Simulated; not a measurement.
# Cr3AsS4, PBE: a self-consistent calculation at fixed positions

Program: an electronic-structure code (development build), plane waves with its own PAW datasets. The cell is a known structure type with other elements put in, at an estimated volume. It was generated, and needn't be a real material.

## Input

Lengths are in Å, energies in eV and positions fractional. Keys for the starting density, mixing and convergence are left out.

```yaml
crystal:
  lattice:
    - [0.0, 5.23436519, 0.0]
    - [5.23436519, 0.0, 0.0]
    - [2.6171821, 2.6171821, -5.22658878]
  atoms:
    - { symbol: Cr, position: [0.5, 0.5, 0.0], spin: 3, spin_axis: [0.3173, 0.70554, -0.63367] }
    - { symbol: Cr, position: [0.75, 0.25, 0.5], spin: 3, spin_axis: [-0.44552, 0.09959, 0.88972] }
    - { symbol: Cr, position: [0.25, 0.75, 0.5], spin: 3, spin_axis: [0.3173, 0.70554, -0.63367] }
    - { symbol: As, position: [0.0, 0.0, 0.0] }
    - { symbol: S, position: [0.387, 0.387, 0.736] }
    - { symbol: S, position: [0.613, 0.123, 0.264] }
    - { symbol: S, position: [0.877, 0.877, 0.736] }
    - { symbol: S, position: [0.123, 0.613, 0.264] }
kpoints:
  mp_grid: { grid: [4, 4, 4], shift: [0.0, 0.0, 0.5] }
magnetization:
  noncollinear: true
  spin_orbit: false
scf:
  occupations: { method: gaussian, width: 0.021 }
hamiltonian:
  pseudopotentials: { kind: paw }
  xc: pbe
basis:
  ecutwfc: 420
```

## Result

- Free energy: -18598.0678 eV per cell, -2324.7585 eV per atom (its zero depends on the PAW datasets)
- Energy extrapolated to zero smearing: -18598.0672 eV per cell
- Valence electrons: 81
- k-points at the start of the run: 12
- Spin: spinor wavefunctions
- Total spin moment of the cell: about (-0.2, 0.3, 0.5) μB

Electrons near each atom are the smooth valence density's integral over a sphere (radii in Å: Cr 1.40, As 1.40, S 1.32). The spheres may overlap, only waves up to 11 Å⁻¹ are summed, and the values aren't ionic charges. The spin moments are the program's own, under a smooth weight round each atom that overlaps its neighbours', so an atom can show some of a neighbour's spin and they needn't add up to the total.

| Atom | Electrons | Spin moment (x, y, z), μB |
|---|---|---|
| Cr 1 | 13.58 | 1.07, -1.10, -2.13 |
| Cr 2 | 13.78 | -0.96, -0.92, 1.92 |
| Cr 3 | 13.78 | -0.31, 2.23, 0.62 |
| As 4 | 14.15 | -0.01, 0.01, 0.01 |
| S 5 | 5.70 | -0.01, 0.01, 0.01 |
| S 6 | 5.70 | -0.01, 0.01, 0.01 |
| S 7 | 5.70 | -0.01, 0.01, 0.01 |
| S 8 | 5.70 | -0.01, 0.01, 0.01 |

Long-wave Fourier components of the smooth valence density, as its integral over the cell times exp(-iG·r), in electrons:

| h k l | d, Å | Re | Im |
|---|---|---|---|
| 0 0 1 | 5.227 | -0.91 | 0.00 |
| 0 1 1 | 4.680 | 0.32 | 0.00 |
| 1 0 1 | 4.680 | 0.32 | 0.00 |
| 0 1 0 | 4.680 | 0.32 | 0.00 |
| 1 0 0 | 4.680 | 0.32 | 0.00 |
| 1 -1 0 | 3.701 | 0.62 | 0.00 |
| 1 1 1 | 3.701 | 0.62 | 0.00 |
| 1 -1 1 | 3.021 | 38.3 | 10.6 |
| 1 -1 -1 | 3.021 | 38.3 | -10.6 |
| 1 1 0 | 3.021 | 38.3 | 10.6 |
| 1 1 2 | 3.021 | 38.3 | -10.6 |
| 0 1 2 | 2.901 | 0.78 | 0.00 |
| 0 1 -1 | 2.901 | 0.78 | 0.00 |
| 1 0 2 | 2.901 | 0.78 | 0.00 |

This state isn't known to be the ground state.
